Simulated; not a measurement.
# NdP2Ni2, a composed functional: a self-consistent calculation at fixed positions

Program: an electronic-structure code (development build), plane waves with its own PAW datasets. The cell matches entry 1540175 of the Crystallography Open Database, at 0.979 times its volume per atom.

## Input

Lengths are in Å, energies in eV and positions fractional. Keys for the starting density, mixing and convergence are left out.

```yaml
crystal:
  lattice:
    - [0.0, 3.913575, 0.0]
    - [3.913575, 0.0, 0.0]
    - [1.956787, 1.956787, -4.696389]
  atoms:
    - { symbol: Nd, position: [0.0, 0.0, 0.0] }
    - { symbol: P, position: [0.375, 0.375, 0.25] }
    - { symbol: P, position: [0.625, 0.625, 0.75] }
    - { symbol: Ni, position: [0.75, 0.25, 0.5] }
    - { symbol: Ni, position: [0.25, 0.75, 0.5] }
kpoints:
  mp_grid: { grid: [5, 5, 4], shift: [0.0, 0.0, 0.0] }
magnetization:
  spin_polarized: false
scf:
  occupations: { method: fermi_dirac }
  lower_state_search: "off"
hamiltonian:
  pseudopotentials: { kind: paw }
  xc:
    exchange: { pbe: { weight: 1.0, kappa: 1.136, mu: 0.1632 } }
    correlation: pbe
basis:
  ecutwfc: 420
```

## Result

- Free energy: -20406.6579 eV per cell, -4081.3316 eV per atom (its zero depends on the PAW datasets)
- Energy extrapolated to zero smearing: -20406.3776 eV per cell
- Valence electrons: 60
- k-points at the start of the run: 33
- Spin: not polarised

Electrons near each atom are the smooth valence density's integral over a sphere (radii in Å: Nd 1.40, P 1.39, Ni 1.38). The spheres may overlap, only waves up to 11 Å⁻¹ are summed, and the values aren't ionic charges.

| Atom | Electrons |
|---|---|
| Nd 1 | 11.65 |
| P 2 | 4.98 |
| P 3 | 4.98 |
| Ni 4 | 18.15 |
| Ni 5 | 18.15 |

Long-wave Fourier components of the smooth valence density, as its integral over the cell times exp(-iG·r), in electrons:

| h k l | d, Å | Re | Im |
|---|---|---|---|
| 0 0 1 | 4.696 | -21.9 | 0.00 |
| 0 1 0 | 3.612 | 4.60 | 0.00 |
| 1 0 0 | 3.612 | 4.60 | 0.00 |
| 0 1 1 | 3.612 | 4.60 | 0.00 |
| 1 0 1 | 3.612 | 4.60 | 0.00 |
| 1 -1 0 | 2.767 | -17.5 | 0.00 |
| 1 1 1 | 2.767 | -17.5 | 0.00 |
| 0 1 2 | 2.445 | 6.16 | 0.00 |
| 0 1 -1 | 2.445 | 6.16 | 0.00 |
| 1 0 2 | 2.445 | 6.16 | 0.00 |
| 1 0 -1 | 2.445 | 6.16 | 0.00 |
| 1 1 0 | 2.384 | 28.4 | 0.00 |
| 1 1 2 | 2.384 | 28.4 | 0.00 |
| 1 -1 1 | 2.384 | 28.4 | 0.00 |

This state isn't known to be the ground state.
